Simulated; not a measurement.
# F6MgFe, r2SCAN: a self-consistent calculation at fixed positions

Program: an electronic-structure code (development build), plane waves with its own PAW datasets. The cell is a slab in vacuum. It was generated, and needn't be a real material.

## Input

Lengths are in Å, energies in eV and positions fractional. Keys for the starting density, mixing and convergence are left out.

```yaml
crystal:
  lattice:
    - [8.069601, 0.0, 0.0]
    - [-1.405493, 5.002734, 0.0]
    - [0.0, 0.0, 18.22268724]
  atoms:
    - { symbol: F, position: [0.122965, 0.602761, 0.53288292] }
    - { symbol: F, position: [0.421903, 0.598383, 0.53035531] }
    - { symbol: F, position: [0.757656, 0.558388, 0.53354849] }
    - { symbol: F, position: [0.499317, 0.090878, 0.50665181] }
    - { symbol: F, position: [0.192123, 0.057571, 0.51622825] }
    - { symbol: F, position: [0.865574, 0.111805, 0.49943349] }
    - { symbol: Mg, position: [0.584096, 0.466016, 0.46645151] }
    - { symbol: Fe, position: [0.30434, 0.810412, 0.51947018], spin: 4.0 }
kpoints:
  mp_grid: { grid: [3, 4, 1], shift: [0.5, 0.5, 0.0] }
magnetization:
  spin_polarized: true
scf:
  occupations: { method: gaussian, width: 0.0884 }
hamiltonian:
  pseudopotentials: { kind: paw }
  xc: r2scan
efield:
  axis: 3
  dipole_correction: true
basis:
  ecutwfc: 500
```

## Result

- Free energy: -11267.6040 eV per cell, -1408.4505 eV per atom (its zero depends on the PAW datasets)
- Energy extrapolated to zero smearing: -11267.5946 eV per cell
- Valence electrons: 68
- k-points at the start of the run: 6
- Spin: collinear
- Total spin moment of the cell: about 2.2 μB

Electrons near each atom are the smooth valence density's integral over a sphere (radii in Å: F 0.96, Mg 1.40, Fe 1.40). The spheres may overlap, only waves up to 11 Å⁻¹ are summed, and the values aren't ionic charges. The spin moments are the program's own, from other spheres that don't overlap.

| Atom | Electrons | Spin moment, μB |
|---|---|---|
| F 1 | 6.81 | 0.14 |
| F 2 | 6.85 | 0.07 |
| F 3 | 6.67 | -0.13 |
| F 4 | 6.76 | 0.03 |
| F 5 | 6.71 | 0.06 |
| F 6 | 6.35 | -0.78 |
| Mg 7 | 9.32 | 0.00 |
| Fe 8 | 18.21 | 2.31 |

Long-wave Fourier components of the smooth valence density, as its integral over the cell times exp(-iG·r), in electrons:

| h k l | d, Å | Re | Im |
|---|---|---|---|
| 0 0 1 | 18.223 | -66.6 | 5.36 |
| 0 0 2 | 9.111 | 62.7 | -10.3 |
| 1 0 0 | 7.769 | -13.0 | -11.8 |
| 1 0 1 | 7.146 | 16.0 | 12.4 |
| 1 0 -1 | 7.146 | 9.51 | 10.9 |
| 0 0 3 | 6.074 | -56.6 | 14.4 |
| 1 0 2 | 5.912 | -18.3 | -12.6 |
| 1 0 -2 | 5.912 | -5.66 | -9.69 |
| 0 1 0 | 5.003 | -2.93 | 10.8 |
| 1 -1 0 | 4.845 | -9.91 | -7.59 |
| 0 1 1 | 4.824 | -0.96 | -10.8 |
| 0 1 -1 | 4.824 | 5.98 | -10.1 |
| 1 0 3 | 4.785 | 19.8 | 12.4 |
| 1 0 -3 | 4.785 | 1.76 | 8.39 |

This state isn't known to be the ground state.
